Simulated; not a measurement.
# O2Cu2Cs2, r2SCAN: a self-consistent calculation at fixed positions

Program: an electronic-structure code (development build), plane waves with its own PAW datasets. The cell is strained, with displaced atoms. It was generated, and needn't be a real material.

## Input

Lengths are in Å, energies in eV and positions fractional. Keys for the starting density, mixing and convergence are left out.

```yaml
crystal:
  lattice:
    - [5.970231, -0.055596, -0.019257]
    - [3.03336, -5.162848, -0.032805]
    - [0.016603, -0.023027, -5.000267]
  atoms:
    - { symbol: O, position: [0.839505, 0.273637, 0.74627] }
    - { symbol: O, position: [0.186884, 0.717427, 0.240758] }
    - { symbol: Cu, position: [0.96041, 0.016172, 0.020429] }
    - { symbol: Cu, position: [0.023071, 0.983821, 0.519922] }
    - { symbol: Cs, position: [0.33134, 0.364805, 0.729607] }
    - { symbol: Cs, position: [0.675506, 0.640792, 0.235475] }
kpoints:
  mp_grid: { grid: [4, 4, 4], shift: [0.5, 0.5, 0.0] }
magnetization:
  spin_polarized: true
scf:
  occupations: { method: fermi_dirac }
hamiltonian:
  pseudopotentials: { kind: paw }
  xc: r2scan
basis:
  ecutwfc: 500
```

## Result

- Free energy: -25772.1094 eV per cell, -4295.3516 eV per atom (its zero depends on the PAW datasets)
- Energy extrapolated to zero smearing: -25772.1093 eV per cell
- Valence electrons: 68
- k-points at the start of the run: 32
- Spin: collinear, with every site's spin moment under 0.01 μB

Electrons near each atom are the smooth valence density's integral over a sphere (radii in Å: O 0.95, Cu 1.40, Cs 1.40). The spheres may overlap, only waves up to 11 Å⁻¹ are summed, and the values aren't ionic charges.

| Atom | Electrons |
|---|---|
| O 1 | 5.63 |
| O 2 | 5.60 |
| Cu 3 | 18.87 |
| Cu 4 | 18.83 |
| Cs 5 | 6.71 |
| Cs 6 | 6.72 |

Long-wave Fourier components of the smooth valence density, as the integral over the cell of the density times exp(-iG·r), in electrons:

| h k l | d, Å | Re | Im |
|---|---|---|---|
| 1 1 0 | 5.203 | 38.8 | 1.48 |
| 0 1 0 | 5.134 | 24.3 | 0.08 |
| 1 0 0 | 5.119 | 33.2 | 1.44 |
| 0 0 1 | 5.000 | -0.02 | -0.09 |
| 1 1 1 | 3.624 | -1.08 | 2.29 |
| 0 1 1 | 3.598 | 15.8 | -1.92 |
| 1 1 -1 | 3.587 | 1.02 | 2.43 |
| 1 0 1 | 3.579 | -1.13 | 7.04 |
| 1 0 -1 | 3.575 | 0.76 | 5.87 |
| 0 1 -1 | 3.566 | -15.6 | -2.17 |
| 1 2 0 | 2.994 | 27.9 | 1.38 |
| 2 1 0 | 2.985 | 41.5 | 1.41 |
| 1 -1 0 | 2.946 | 24.6 | 2.37 |
| 2 2 0 | 2.602 | 25.4 | 2.77 |

This state isn't known to be the ground state.
